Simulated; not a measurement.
# CsFe2Sb2, PBE with spin-orbit coupling: a self-consistent calculation at fixed positions

Program: an electronic-structure code (development build), plane waves with its own PAW datasets. The cell is strained, with displaced atoms. It was generated, and needn't be a real material.

## Input

Lengths are in Å, energies in eV and positions fractional. Keys for the starting density, mixing and convergence are left out.

```yaml
crystal:
  lattice:
    - [0.001508, 3.782127, 0.043733]
    - [3.981203, 0.001508, 0.094288]
    - [1.819635, 1.812169, -7.416159]
  atoms:
    - { symbol: Cs, position: [0.992034, 0.935707, 0.004667] }
    - { symbol: Fe, position: [0.698938, 0.219173, 0.557637], spin: 4, spin_axis: [0.23185, 0.2309, -0.94495] }
    - { symbol: Fe, position: [0.186868, 0.742004, 0.506469], spin: 4, spin_axis: [0.23185, 0.2309, -0.94495] }
    - { symbol: Sb, position: [0.357263, 0.389905, 0.237897] }
    - { symbol: Sb, position: [0.577608, 0.614365, 0.78019] }
kpoints:
  mp_grid: { grid: [5, 5, 3], shift: [0.0, 0.5, 0.0] }
magnetization:
  noncollinear: true
  spin_orbit: true
scf:
  occupations: { method: fermi_dirac }
hamiltonian:
  pseudopotentials: { kind: paw_fr }
  xc: pbe
basis:
  ecutwfc: 420
```

## Result

- Free energy: -27607.2189 eV per cell, -5521.4438 eV per atom (its zero depends on the PAW datasets)
- Energy extrapolated to zero smearing: -27607.1547 eV per cell
- Valence electrons: 71
- k-points at the start of the run: 75
- Spin: spinor wavefunctions
- Total spin moment of the cell: about (0.5, 2.1, -4.3) μB

Electrons near each atom are the smooth valence density's integral over a sphere (radii in Å: Cs 1.40, Fe 1.40, Sb 1.40). The spheres may overlap, only waves up to 11 Å⁻¹ are summed, and the values aren't ionic charges. The spin moments are the program's own, under a smooth weight round each atom that overlaps its neighbours', so an atom can show some of a neighbour's spin and they needn't add up to the total.

| Atom | Electrons | Spin moment (x, y, z), μB |
|---|---|---|
| Cs 1 | 6.87 | 0.00, -0.01, 0.02 |
| Fe 2 | 15.36 | 0.24, 1.06, -2.19 |
| Fe 3 | 15.30 | 0.24, 1.10, -2.20 |
| Sb 4 | 13.13 | -0.01, -0.03, 0.06 |
| Sb 5 | 13.32 | -0.01, -0.03, 0.06 |

Long-wave Fourier components of the smooth valence density, as its integral over the cell times exp(-iG·r), in electrons:

| h k l | d, Å | Re | Im |
|---|---|---|---|
| 0 0 1 | 7.478 | -18.2 | 5.52 |
| 0 1 0 | 3.890 | -10.3 | 2.22 |
| 0 1 1 | 3.801 | -9.25 | 2.52 |
| 0 0 2 | 3.739 | 6.35 | -7.42 |
| 1 0 0 | 3.686 | -10.5 | -2.68 |
| 1 0 1 | 3.647 | -15.7 | -2.93 |
| 0 1 -1 | 3.183 | 7.88 | 0.10 |
| 1 0 -1 | 3.045 | 14.5 | 4.19 |
| 0 1 2 | 3.041 | 7.33 | 1.31 |
| 1 0 2 | 2.981 | 21.0 | 0.50 |
| 1 1 1 | 2.741 | -2.03 | -2.71 |
| 1 -1 0 | 2.741 | -2.47 | -2.27 |
| 1 1 0 | 2.614 | 23.1 | 11.1 |
| 1 -1 1 | 2.587 | 23.7 | 0.25 |

This state isn't known to be the ground state.
